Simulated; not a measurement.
# NaClPt4, a composed functional: a self-consistent calculation at fixed positions

Program: an electronic-structure code (development build), plane waves with its own PAW datasets. The cell is a known structure type with other elements put in, at an estimated volume. It was generated, and needn't be a real material.

## Input

Lengths are in Å, energies in eV and positions fractional. Keys for the starting density, mixing and convergence are left out.

```yaml
crystal:
  lattice:
    - [0.0, 4.119524, 4.119524]
    - [4.119524, 0.0, 4.119524]
    - [4.119524, 4.119524, 0.0]
  atoms:
    - { symbol: Na, position: [0.5, 0.5, 0.5] }
    - { symbol: Cl, position: [0.0, 0.0, 0.0] }
    - { symbol: Pt, position: [0.127, 0.127, 0.127] }
    - { symbol: Pt, position: [0.619, 0.127, 0.127] }
    - { symbol: Pt, position: [0.127, 0.127, 0.619] }
    - { symbol: Pt, position: [0.127, 0.619, 0.127] }
kpoints:
  mp_grid: { grid: [2, 2, 2], shift: [0, 0, 0] }
magnetization:
  spin_polarized: false
scf:
  occupations: { method: fermi_dirac, width: 0.0442 }
hamiltonian:
  pseudopotentials: { kind: paw }
  xc:
    exchange: pbe
    correlation: pbe
    exx: { coeff: 0.299, omega: 0.107 }
basis:
  ecutwfc: 420
```

## Result

The hybrid ran on the mesh above. Its free energy and density were then corrected to a 4×4×4 mesh, by adding the change that a PBE run showed between the two meshes.

- Free energy: -52658.5519 eV per cell, -8776.4253 eV per atom (its zero depends on the PAW datasets)
- Valence electrons: 88
- k-points at the start of the run: 3
- Spin: not polarised

Electrons near each atom are the smooth valence density's integral over a sphere (radii in Å: Na 1.40, Cl 1.28, Pt 1.40). The spheres may overlap, only waves up to 11 Å⁻¹ are summed, and the values aren't ionic charges.

| Atom | Electrons |
|---|---|
| Na 1 | 8.17 |
| Cl 2 | 10.75 |
| Pt 3 | 17.69 |
| Pt 4 | 17.69 |
| Pt 5 | 17.69 |
| Pt 6 | 17.69 |

Long-wave Fourier components of the smooth valence density, as its integral over the cell times exp(-iG·r), in electrons:

| h k l | d, Å | Re | Im |
|---|---|---|---|
| 0 0 1 | 4.757 | 17.3 | -21.3 |
| 0 1 0 | 4.757 | 17.3 | -21.3 |
| 1 0 0 | 4.757 | 17.3 | -21.3 |
| 1 1 1 | 4.757 | 17.3 | 21.3 |
| 0 1 1 | 4.120 | 10.7 | 0.00 |
| 1 0 1 | 4.120 | 10.7 | 0.00 |
| 1 1 0 | 4.120 | 10.7 | 0.00 |
| 0 1 -1 | 2.913 | 9.70 | 0.00 |
| 1 0 -1 | 2.913 | 9.70 | 0.00 |
| 1 1 2 | 2.913 | 9.70 | 0.00 |
| 1 2 1 | 2.913 | 9.70 | 0.00 |
| 1 -1 0 | 2.913 | 9.70 | 0.00 |
| 2 1 1 | 2.913 | 9.70 | 0.00 |
| 0 1 2 | 2.484 | -16.3 | -12.5 |

This state isn't known to be the ground state.
